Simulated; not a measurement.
# Pr4Be4Ru2, LDA: a self-consistent calculation at fixed positions

Program: an electronic-structure code (development build), plane waves with its own PAW datasets. The cell is a known structure type with other elements put in, at an estimated volume. It was generated, and needn't be a real material.

## Input

Lengths are in Å, energies in eV and positions fractional. Keys for the starting density, mixing and convergence are left out.

```yaml
crystal:
  lattice:
    - [6.892968, 0.0, 0.0]
    - [0.0, 6.892968, 0.0]
    - [0.0, 0.0, 4.059798]
  atoms:
    - { symbol: Pr, position: [0.17829, 0.67829, 0.5] }
    - { symbol: Pr, position: [0.32171, 0.17829, 0.5] }
    - { symbol: Pr, position: [0.82171, 0.32171, 0.5] }
    - { symbol: Pr, position: [0.67829, 0.82171, 0.5] }
    - { symbol: Be, position: [0.37965, 0.87966, 0.0] }
    - { symbol: Be, position: [0.12034, 0.37965, 0.0] }
    - { symbol: Be, position: [0.62035, 0.12034, 0.0] }
    - { symbol: Be, position: [0.87966, 0.62035, 0.0] }
    - { symbol: Ru, position: [0.0, 0.0, 0.0] }
    - { symbol: Ru, position: [0.5, 0.5, 0.0] }
kpoints:
  mp_grid: { grid: [3, 3, 5], shift: [0.0, 0.0, 0.5] }
magnetization:
  spin_polarized: false
scf:
  occupations: { method: fermi_dirac }
  lower_state_search: "off"
hamiltonian:
  pseudopotentials: { kind: paw }
  xc: lda
basis:
  ecutwfc: 420
```

## Result

- Free energy: -38874.5188 eV per cell, -3887.4519 eV per atom (its zero depends on the PAW datasets)
- Energy extrapolated to zero smearing: -38873.8614 eV per cell
- Valence electrons: 92
- k-points at the start of the run: 9
- Spin: not polarised

Electrons near each atom are the smooth valence density's integral over a sphere (radii in Å: Pr 1.40, Be 1.31, Ru 1.40). The spheres may overlap, only waves up to 11 Å⁻¹ are summed, and the values aren't ionic charges.

| Atom | Electrons |
|---|---|
| Pr 1 | 10.50 |
| Pr 2 | 10.50 |
| Pr 3 | 10.50 |
| Pr 4 | 10.50 |
| Be 5 | 1.83 |
| Be 6 | 1.83 |
| Be 7 | 1.83 |
| Be 8 | 1.83 |
| Ru 9 | 14.89 |
| Ru 10 | 14.89 |

Long-wave Fourier components of the smooth valence density, as its integral over the cell times exp(-iG·r), in electrons:

| h k l | d, Å | Re | Im |
|---|---|---|---|
| 1 1 0 | 4.874 | 16.5 | 0.00 |
| 1 -1 0 | 4.874 | 16.5 | 0.00 |
| 0 0 1 | 4.060 | -3.27 | 0.00 |
| 0 2 0 | 3.446 | 5.34 | 0.00 |
| 2 0 0 | 3.446 | 5.34 | 0.00 |
| 1 1 1 | 3.119 | 23.1 | 0.00 |
| 1 1 -1 | 3.119 | 23.1 | 0.00 |
| 1 -1 1 | 3.119 | 23.1 | 0.00 |
| 1 -1 -1 | 3.119 | 23.1 | 0.00 |
| 1 2 0 | 3.083 | -14.7 | 0.00 |
| 1 -2 0 | 3.083 | 14.7 | 0.00 |
| 2 1 0 | 3.083 | 14.7 | 0.00 |
| 2 -1 0 | 3.083 | -14.7 | 0.00 |
| 0 2 1 | 2.627 | 28.0 | 0.00 |

This state isn't known to be the ground state.
